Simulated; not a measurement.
# Bi2CdGeLa4, HSE06: a self-consistent calculation at fixed positions

Program: an electronic-structure code (development build), plane waves with its own PAW datasets. The cell is a known structure type with other elements put in, at an estimated volume. It was generated, and needn't be a real material.

## Input

Lengths are in Å, energies in eV and positions fractional. Keys for the starting density, mixing and convergence are left out.

```yaml
crystal:
  lattice:
    - [-4.212371, 4.212371, 3.556583]
    - [4.212371, -4.212371, 3.556583]
    - [4.212371, 4.212371, -3.556583]
  atoms:
    - { symbol: Bi, position: [0.5, 0.0, 0.5] }
    - { symbol: Bi, position: [0.0, 0.5, 0.5] }
    - { symbol: Cd, position: [0.5, 0.5, 0.0] }
    - { symbol: Ge, position: [0.0, 0.0, 0.0] }
    - { symbol: La, position: [0.94972, 0.94972, 0.34988] }
    - { symbol: La, position: [0.05028, 0.40016, 0.0] }
    - { symbol: La, position: [0.59984, 0.59984, 0.65012] }
    - { symbol: La, position: [0.40016, 0.05028, 0.0] }
kpoints:
  mp_grid: { grid: [2, 2, 2], shift: [0, 0, 0] }
magnetization:
  spin_polarized: false
scf:
  occupations: { method: cold, width: 0.016 }
hamiltonian:
  pseudopotentials: { kind: paw }
  xc: hse06
basis:
  ecutwfc: 420
```

## Result

The hybrid ran on the mesh above. Its free energy and density were then corrected to a 4×4×3 mesh, by adding the change that a PBE run showed between the two meshes.

- Free energy: -62376.4332 eV per cell, -7797.0541 eV per atom (its zero depends on the PAW datasets)
- Valence electrons: 108
- k-points at the start of the run: 4
- Spin: not polarised

Electrons near each atom are the smooth valence density's integral over a sphere (radii in Å: Bi 1.40, Cd 1.40, Ge 1.40, La 1.40). The spheres may overlap, only waves up to 11 Å⁻¹ are summed, and the values aren't ionic charges.

| Atom | Electrons |
|---|---|
| Bi 1 | 12.91 |
| Bi 2 | 12.91 |
| Cd 3 | 19.03 |
| Ge 4 | 13.47 |
| La 5 | 8.27 |
| La 6 | 8.27 |
| La 7 | 8.27 |
| La 8 | 8.27 |

Long-wave Fourier components of the smooth valence density, as its integral over the cell times exp(-iG·r), in electrons:

| h k l | d, Å | Re | Im |
|---|---|---|---|
| 0 0 1 | 5.957 | 12.3 | 0.00 |
| 1 -1 0 | 5.957 | 12.3 | 0.00 |
| 1 0 -1 | 5.435 | -2.90 | -0.01 |
| 0 1 0 | 5.435 | -2.90 | 0.00 |
| 0 1 -1 | 5.435 | -2.90 | -0.01 |
| 1 0 0 | 5.435 | -2.90 | 0.00 |
| 1 -1 1 | 4.212 | 34.4 | -0.01 |
| 1 -1 -1 | 4.212 | 34.4 | 0.01 |
| 1 1 -1 | 3.557 | 25.1 | 0.00 |
| 0 1 1 | 3.329 | -4.77 | -13.2 |
| 0 1 -2 | 3.329 | -4.77 | -13.2 |
| 1 0 1 | 3.329 | -4.77 | -13.2 |
| 1 0 -2 | 3.329 | -4.77 | -13.2 |
| 1 -2 0 | 3.329 | -4.78 | -13.2 |

This state isn't known to be the ground state.
